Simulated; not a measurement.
# Ir2Sn2, a composed functional: a self-consistent calculation at fixed positions

Program: an electronic-structure code (development build), plane waves with its own PAW datasets. The cell matches entry 1538816 of the Crystallography Open Database, at 1.036 times its volume per atom.

## Input

Lengths are in Å, energies in eV and positions fractional. Keys for the starting density, mixing and convergence are left out.

```yaml
crystal:
  lattice:
    - [4.02775817, 0.0, 0.0]
    - [-2.01387909, 3.48813978, 0.0]
    - [0.0, 0.0, 5.69755742]
  atoms:
    - { symbol: Ir, position: [0.0, 0.0, 0.0] }
    - { symbol: Ir, position: [0.0, 0.0, 0.5] }
    - { symbol: Sn, position: [0.3333, 0.6667, 0.25] }
    - { symbol: Sn, position: [0.6666, 0.3333, 0.75] }
kpoints:
  mp_grid: { grid: [5, 5, 3], shift: [0.0, 0.0, 0.0] }
magnetization:
  spin_polarized: false
scf:
  occupations: { method: fermi_dirac }
  lower_state_search: "off"
hamiltonian:
  pseudopotentials: { kind: paw }
  xc: { exchange: rpbe, correlation: lyp }
basis:
  ecutwfc: 420
```

## Result

- Free energy: -35928.1620 eV per cell, -8982.0405 eV per atom (its zero depends on the PAW datasets)
- Energy extrapolated to zero smearing: -35928.1230 eV per cell
- Valence electrons: 62
- k-points at the start of the run: 18
- Spin: not polarised

Electrons near each atom are the smooth valence density's integral over a sphere (radii in Å: Ir 1.40, Sn 1.40). The spheres may overlap, only waves up to 11 Å⁻¹ are summed, and the values aren't ionic charges.

| Atom | Electrons |
|---|---|
| Ir 1 | 16.09 |
| Ir 2 | 16.09 |
| Sn 3 | 12.40 |
| Sn 4 | 12.40 |

Long-wave Fourier components of the smooth valence density, as its integral over the cell times exp(-iG·r), in electrons:

| h k l | d, Å | Re | Im |
|---|---|---|---|
| 1 0 0 | 3.488 | 13.6 | 0.00 |
| 1 -1 0 | 3.488 | 13.6 | 0.00 |
| 0 1 0 | 3.488 | 13.6 | 0.00 |
| 1 0 1 | 2.975 | -14.0 | 0.00 |
| 1 0 -1 | 2.975 | 14.0 | 0.00 |
| 1 -1 1 | 2.975 | 14.0 | 0.00 |
| 1 -1 -1 | 2.975 | -14.0 | 0.00 |
| 0 1 1 | 2.975 | 14.0 | 0.00 |
| 0 1 -1 | 2.975 | -14.0 | 0.00 |
| 0 0 2 | 2.849 | 3.43 | 0.00 |
| 1 0 2 | 2.206 | 19.4 | 0.00 |
| 1 0 -2 | 2.206 | 19.4 | 0.00 |
| 1 -1 2 | 2.206 | 19.4 | 0.00 |
| 1 -1 -2 | 2.206 | 19.4 | 0.00 |

This state isn't known to be the ground state.
